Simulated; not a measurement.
# DyPdGe3, PBE: a self-consistent calculation at fixed positions

Program: an electronic-structure code (development build), plane waves with its own PAW datasets. The cell is a known structure type with other elements put in, then strained and with its atoms displaced. It was generated, and needn't be a real material.

## Input

Lengths are in Å, energies in eV and positions fractional. Keys for the starting density, mixing and convergence are left out.

```yaml
crystal:
  lattice:
    - [-0.028946, 4.341748, 0.03135]
    - [4.366308, -0.028946, 0.010191]
    - [2.157253, 2.121248, -4.890933]
  atoms:
    - { symbol: Dy, position: [0.054381, 0.99871, 0.987531] }
    - { symbol: Pd, position: [0.639828, 0.605945, 0.733724] }
    - { symbol: Ge, position: [0.436315, 0.374153, 0.177345] }
    - { symbol: Ge, position: [0.725688, 0.276989, 0.509076] }
    - { symbol: Ge, position: [0.270554, 0.758511, 0.481729] }
kpoints:
  mp_grid: { grid: [5, 5, 4], shift: [0.0, 0.0, 0.5] }
magnetization:
  spin_polarized: true
scf:
  occupations: { method: fermi_dirac }
hamiltonian:
  pseudopotentials: { kind: paw }
  xc: pbe
basis:
  ecutwfc: 420
```

## Result

- Free energy: -30464.9893 eV per cell, -6092.9979 eV per atom (its zero depends on the PAW datasets)
- Energy extrapolated to zero smearing: -30464.9132 eV per cell
- Valence electrons: 80
- k-points at the start of the run: 50
- Spin: collinear
- Total spin moment of the cell: about 4.5 μB

Electrons near each atom are the smooth valence density's integral over a sphere (radii in Å: Dy 1.40, Pd 1.40, Ge 1.40). The spheres may overlap, only waves up to 11 Å⁻¹ are summed, and the values aren't ionic charges. The spin moments are the program's own, from other spheres that don't overlap.

| Atom | Electrons | Spin moment, μB |
|---|---|---|
| Dy 1 | 17.82 | 4.51 |
| Pd 2 | 17.90 | -0.01 |
| Ge 3 | 13.37 | -0.01 |
| Ge 4 | 13.23 | -0.01 |
| Ge 5 | 13.09 | -0.01 |

Long-wave Fourier components of the smooth valence density, as its integral over the cell times exp(-iG·r), in electrons:

| h k l | d, Å | Re | Im |
|---|---|---|---|
| 0 0 1 | 4.911 | -3.76 | 4.96 |
| 0 1 0 | 3.997 | -5.16 | 0.96 |
| 1 0 0 | 3.992 | -8.21 | 1.33 |
| 0 1 1 | 3.982 | 0.03 | -7.22 |
| 1 0 1 | 3.950 | -2.56 | -6.50 |
| 1 -1 0 | 3.099 | 13.7 | -13.1 |
| 1 1 1 | 3.058 | 14.3 | 0.42 |
| 1 0 -1 | 2.632 | 22.5 | -7.85 |
| 1 -1 -1 | 2.629 | 30.8 | -7.04 |
| 0 1 -1 | 2.626 | 20.9 | -1.71 |
| 0 1 2 | 2.613 | 15.2 | 6.31 |
| 1 -1 1 | 2.613 | 30.1 | 1.00 |
| 1 1 0 | 2.612 | 31.9 | -7.50 |
| 1 0 2 | 2.596 | 21.9 | 0.15 |

This state isn't known to be the ground state. An open f shell has many self-consistent states, and a run often ends in a higher one.
